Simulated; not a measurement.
# Nb2Mn2Na2, a composed functional: a self-consistent calculation at fixed positions

Program: an electronic-structure code (development build), plane waves with its own PAW datasets. The cell is a known structure type with other elements put in, at an estimated volume. It was generated, and needn't be a real material.

## Input

Lengths are in Å, energies in eV and positions fractional. Keys for the starting density, mixing and convergence are left out.

```yaml
crystal:
  lattice:
    - [4.029211, 0.0, 0.0]
    - [0.0, 4.029211, 0.0]
    - [0.0, 0.0, 6.779536]
  atoms:
    - { symbol: Nb, position: [0.0, 0.5, 0.213] }
    - { symbol: Nb, position: [0.5, 0.0, 0.787] }
    - { symbol: Mn, position: [0.0, 0.0, 0.0] }
    - { symbol: Mn, position: [0.5, 0.5, 0.0] }
    - { symbol: Na, position: [0.0, 0.5, 0.64] }
    - { symbol: Na, position: [0.5, 0.0, 0.36] }
kpoints:
  mp_grid: { grid: [5, 5, 3], shift: [0.0, 0.0, 0.0] }
magnetization:
  spin_polarized: false
scf:
  occupations: { method: fermi_dirac }
  lower_state_search: "off"
hamiltonian:
  pseudopotentials: { kind: paw }
  xc:
    exchange: { pbe: { weight: 1.0, kappa: 0.595, mu: 0.1541 } }
    correlation: lyp
basis:
  ecutwfc: 420
```

## Result

- Free energy: -19710.7915 eV per cell, -3285.1319 eV per atom (its zero depends on the PAW datasets)
- Energy extrapolated to zero smearing: -19710.7101 eV per cell
- Valence electrons: 74
- k-points at the start of the run: 12
- Spin: not polarised

Electrons near each atom are the smooth valence density's integral over a sphere (radii in Å: Nb 1.40, Mn 1.40, Na 1.40). The spheres may overlap, only waves up to 11 Å⁻¹ are summed, and the values aren't ionic charges.

| Atom | Electrons |
|---|---|
| Nb 1 | 11.55 |
| Nb 2 | 11.55 |
| Mn 3 | 14.90 |
| Mn 4 | 14.90 |
| Na 5 | 8.53 |
| Na 6 | 8.53 |

Long-wave Fourier components of the smooth valence density, as its integral over the cell times exp(-iG·r), in electrons:

| h k l | d, Å | Re | Im |
|---|---|---|---|
| 0 0 1 | 6.779 | 22.5 | 0.00 |
| 0 1 1 | 3.464 | 0.00 | 4.36 |
| 0 1 -1 | 3.464 | 0.00 | -4.36 |
| 1 0 1 | 3.464 | 0.00 | -4.36 |
| 1 0 -1 | 3.464 | 0.00 | 4.36 |
| 0 0 2 | 3.390 | 6.06 | 0.00 |
| 1 1 0 | 2.849 | -5.59 | 0.00 |
| 1 -1 0 | 2.849 | -5.59 | 0.00 |
| 1 1 1 | 2.627 | 24.2 | 0.00 |
| 1 1 -1 | 2.627 | 24.2 | 0.00 |
| 1 -1 1 | 2.627 | 24.2 | 0.00 |
| 1 -1 -1 | 2.627 | 24.2 | 0.00 |
| 0 1 2 | 2.594 | 0.00 | 17.5 |
| 0 1 -2 | 2.594 | 0.00 | -17.5 |

This state isn't known to be the ground state.
